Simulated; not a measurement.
# As4, r2SCAN: a self-consistent calculation at fixed positions

Program: an electronic-structure code (development build), plane waves with its own PAW datasets. The cell is strained, with displaced atoms. It was generated, and needn't be a real material.

## Input

Lengths are in Å, energies in eV and positions fractional. Keys for the starting density, mixing and convergence are left out.

```yaml
crystal:
  lattice:
    - [-3.654316, 0.048689, 0.018323]
    - [0.059688, -4.5701, 0.028631]
    - [1.799497, -0.059602, 5.463025]
  atoms:
    - { symbol: As, position: [0.085256, 0.928531, 0.207892] }
    - { symbol: As, position: [0.623697, 0.61095, 0.234567] }
    - { symbol: As, position: [0.96074, 0.111771, 0.848801] }
    - { symbol: As, position: [0.39961, 0.45843, 0.79972] }
kpoints:
  mp_grid: { grid: [5, 4, 4], shift: [0.5, 0.5, 0.0] }
magnetization:
  spin_polarized: false
scf:
  occupations: { method: fermi_dirac }
  lower_state_search: "off"
hamiltonian:
  pseudopotentials: { kind: paw }
  xc: r2scan
basis:
  ecutwfc: 500
```

## Result

- Free energy: -19456.8961 eV per cell, -4864.2240 eV per atom (its zero depends on the PAW datasets)
- Energy extrapolated to zero smearing: -19456.8938 eV per cell
- Valence electrons: 60
- k-points at the start of the run: 40
- Spin: not polarised

Electrons near each atom are the smooth valence density's integral over a sphere (radii in Å: As 1.40). The spheres may overlap, only waves up to 11 Å⁻¹ are summed, and the values aren't ionic charges.

| Atom | Electrons |
|---|---|
| As 1 | 14.56 |
| As 2 | 14.21 |
| As 3 | 14.44 |
| As 4 | 14.10 |

Long-wave Fourier components of the smooth valence density, as its integral over the cell times exp(-iG·r), in electrons:

| h k l | d, Å | Re | Im |
|---|---|---|---|
| 0 0 1 | 5.472 | 16.1 | -2.52 |
| 0 1 0 | 4.569 | -0.75 | 2.09 |
| 0 1 1 | 3.529 | 23.4 | -7.48 |
| 0 1 -1 | 3.485 | -16.7 | 1.37 |
| 1 0 0 | 3.476 | 3.44 | -1.70 |
| 1 0 -1 | 3.454 | -0.98 | -0.04 |
| 1 -1 -1 | 2.795 | 26.5 | 5.05 |
| 1 -1 0 | 2.795 | 29.5 | 2.46 |
| 1 1 0 | 2.739 | 24.8 | -7.06 |
| 0 0 2 | 2.736 | -28.0 | 7.84 |
| 1 1 -1 | 2.718 | 23.0 | -3.79 |
| 1 0 1 | 2.595 | 9.37 | -1.84 |
| 1 0 -2 | 2.568 | 2.70 | 0.01 |
| 0 1 2 | 2.361 | 13.6 | -6.19 |

This state isn't known to be the ground state.
